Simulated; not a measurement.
# ClF6Cs2Tl, a composed functional: a self-consistent calculation at fixed positions

Program: an electronic-structure code (development build), plane waves with its own PAW datasets. The cell is disordered. It was generated, and needn't be a real material.

## Input

Lengths are in Å, energies in eV and positions fractional. Keys for the starting density, mixing and convergence are left out.

```yaml
crystal:
  lattice:
    - [5.678486, -0.065589, -0.666165]
    - [-1.470169, 6.044431, -1.173844]
    - [-0.477423, -0.70905, 6.750808]
  atoms:
    - { symbol: Cl, position: [0.916436, 0.624913, 0.808317] }
    - { symbol: F, position: [0.001036, 0.344839, 0.026763] }
    - { symbol: F, position: [0.446423, 0.872218, 0.484567] }
    - { symbol: F, position: [0.586524, 0.209709, 0.577752] }
    - { symbol: F, position: [0.64463, 0.022864, 0.761177] }
    - { symbol: F, position: [0.58869, 0.942438, 0.048371] }
    - { symbol: F, position: [0.150363, 0.663767, 0.211413] }
    - { symbol: Cs, position: [0.54793, 0.424207, 0.157396] }
    - { symbol: Cs, position: [0.025765, 0.091449, 0.431537] }
    - { symbol: Tl, position: [0.364623, 0.665203, 0.723273] }
kpoints:
  mp_grid: { grid: [4, 3, 3], shift: [0.0, 0.5, 0.5] }
magnetization:
  spin_polarized: false
scf:
  occupations: { method: fermi_dirac, width: 0.0228 }
  lower_state_search: "off"
hamiltonian:
  pseudopotentials: { kind: paw }
  xc: { exchange: { b88: 0.4, slater: 0.6 }, correlation: lda }
basis:
  ecutwfc: 420
```

## Result

- Free energy: -28417.2305 eV per cell, -2841.7230 eV per atom (its zero depends on the PAW datasets)
- Energy extrapolated to zero smearing: -28417.2241 eV per cell
- Valence electrons: 80
- k-points at the start of the run: 19
- Spin: not polarised

Electrons near each atom are the smooth valence density's integral over a sphere (radii in Å: Cl 1.28, F 0.96, Cs 1.40, Tl 1.40). The spheres may overlap, only waves up to 11 Å⁻¹ are summed, and the values aren't ionic charges.

| Atom | Electrons |
|---|---|
| Cl 1 | 6.02 |
| F 2 | 6.50 |
| F 3 | 6.50 |
| F 4 | 6.51 |
| F 5 | 6.48 |
| F 6 | 6.59 |
| F 7 | 6.47 |
| Cs 8 | 6.68 |
| Cs 9 | 6.68 |
| Tl 10 | 11.10 |

Long-wave Fourier components of the smooth valence density, as its integral over the cell times exp(-iG·r), in electrons:

| h k l | d, Å | Re | Im |
|---|---|---|---|
| 0 0 1 | 6.335 | 0.57 | 7.33 |
| 0 1 0 | 5.849 | 2.04 | 6.64 |
| 1 0 0 | 5.388 | -12.6 | 0.57 |
| 0 1 -1 | 5.211 | -5.67 | -1.78 |
| 1 0 -1 | 4.755 | 12.5 | 14.1 |
| 1 -1 0 | 4.681 | -24.0 | 15.1 |
| 1 -1 1 | 3.824 | -7.17 | -1.70 |
| 0 1 1 | 3.740 | -13.2 | 2.66 |
| 1 -1 -1 | 3.708 | 4.26 | 10.7 |
| 1 1 -1 | 3.672 | -7.41 | 4.42 |
| 1 0 1 | 3.664 | 2.69 | -3.81 |
| 1 1 0 | 3.498 | 0.15 | 4.77 |
| 0 1 -2 | 3.257 | 15.0 | -18.4 |
| 0 0 2 | 3.167 | -0.73 | -11.0 |

This state isn't known to be the ground state.
